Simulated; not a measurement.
# Ti3O12Ba4, PBEsol: a self-consistent calculation at fixed positions

Program: an electronic-structure code (development build), plane waves with its own PAW datasets. The cell is a crystal's, with a point defect. It was generated, and needn't be a real material.

## Input

Lengths are in Å, energies in eV and positions fractional. Keys for the starting density, mixing and convergence are left out.

```yaml
crystal:
  lattice:
    - [3.97455739, 3.97455739, 0.0]
    - [-3.97455739, 3.97455739, 0.0]
    - [0.0, 0.0, 7.94911479]
  atoms:
    - { symbol: Ti, position: [0.0, 0.0, 0.5] }
    - { symbol: Ti, position: [0.5, 0.5, 0.0] }
    - { symbol: Ti, position: [0.5, 0.5, 0.5] }
    - { symbol: O, position: [0.25, 0.75, 0.0], spin: 0.6667 }
    - { symbol: O, position: [0.25, 0.75, 0.5] }
    - { symbol: O, position: [0.75, 0.25, 0.0], spin: 0.6667 }
    - { symbol: O, position: [0.75, 0.25, 0.5] }
    - { symbol: O, position: [0.25, 0.25, 0.0], spin: 0.6667 }
    - { symbol: O, position: [0.25, 0.25, 0.5] }
    - { symbol: O, position: [0.75, 0.75, 0.0], spin: 0.6667 }
    - { symbol: O, position: [0.75, 0.75, 0.5] }
    - { symbol: O, position: [0.0, 0.0, 0.25], spin: 0.6667 }
    - { symbol: O, position: [0.0, 0.0, 0.75], spin: 0.6667 }
    - { symbol: O, position: [0.5, 0.5, 0.25] }
    - { symbol: O, position: [0.5, 0.5, 0.75] }
    - { symbol: Ba, position: [0.5, 0.0, 0.25] }
    - { symbol: Ba, position: [0.5, 0.0, 0.75] }
    - { symbol: Ba, position: [0.0, 0.5, 0.25] }
    - { symbol: Ba, position: [0.0, 0.5, 0.75] }
kpoints:
  mp_grid: { grid: [3, 3, 3], shift: [0.5, 0.5, 0.0] }
magnetization:
  spin_polarized: true
scf:
  occupations: { method: fermi_dirac, width: 0.0579 }
hamiltonian:
  pseudopotentials: { kind: paw }
  xc: pbesol
basis:
  ecutwfc: 420
```

## Result

- Free energy: -37620.4303 eV per cell, -1980.0226 eV per atom (its zero depends on the PAW datasets)
- Energy extrapolated to zero smearing: -37620.3803 eV per cell
- Valence electrons: 148
- k-points at the start of the run: 6
- Spin: collinear
- Total spin moment of the cell: about 4.0 μB

Electrons near each atom are the smooth valence density's integral over a sphere (radii in Å: Ti 1.40, O 0.95, Ba 1.40). The spheres may overlap, only waves up to 11 Å⁻¹ are summed, and the values aren't ionic charges. The spin moments are the program's own, from other spheres that don't overlap.

| Atom | Electrons | Spin moment, μB |
|---|---|---|
| Ti 1 | 11.84 | -0.05 |
| Ti 2 | 11.88 | -0.09 |
| Ti 3 | 11.82 | -0.02 |
| O 4 | 5.46 | 0.58 |
| O 5 | 5.68 | 0.07 |
| O 6 | 5.46 | 0.58 |
| O 7 | 5.68 | 0.07 |
| O 8 | 5.46 | 0.58 |
| O 9 | 5.68 | 0.07 |
| O 10 | 5.46 | 0.58 |
| O 11 | 5.68 | 0.07 |
| O 12 | 5.47 | 0.51 |
| O 13 | 5.47 | 0.51 |
| O 14 | 5.67 | 0.12 |
| O 15 | 5.67 | 0.12 |
| Ba 16 | 7.44 | 0.00 |
| Ba 17 | 7.44 | 0.00 |
| Ba 18 | 7.44 | 0.00 |
| Ba 19 | 7.44 | 0.00 |

Long-wave Fourier components of the smooth valence density, as its integral over the cell times exp(-iG·r), in electrons:

| h k l | d, Å | Re | Im |
|---|---|---|---|
| 0 0 1 | 7.949 | -10.9 | 0.00 |
| 0 1 0 | 5.621 | -9.92 | 0.00 |
| 1 0 0 | 5.621 | -9.92 | 0.00 |
| 1 0 1 | 4.589 | -9.19 | 0.00 |
| 1 0 -1 | 4.589 | -9.19 | 0.00 |
| 0 1 1 | 4.589 | -9.19 | 0.00 |
| 0 1 -1 | 4.589 | -9.19 | 0.00 |
| 0 0 2 | 3.975 | 25.4 | 0.00 |
| 1 -1 0 | 3.975 | 25.4 | 0.00 |
| 1 1 0 | 3.975 | 25.4 | 0.00 |
| 1 -1 1 | 3.555 | -7.95 | 0.00 |
| 1 -1 -1 | 3.555 | -7.95 | 0.00 |
| 1 1 1 | 3.555 | -7.95 | 0.00 |
| 1 1 -1 | 3.555 | -7.95 | 0.00 |

This state isn't known to be the ground state.
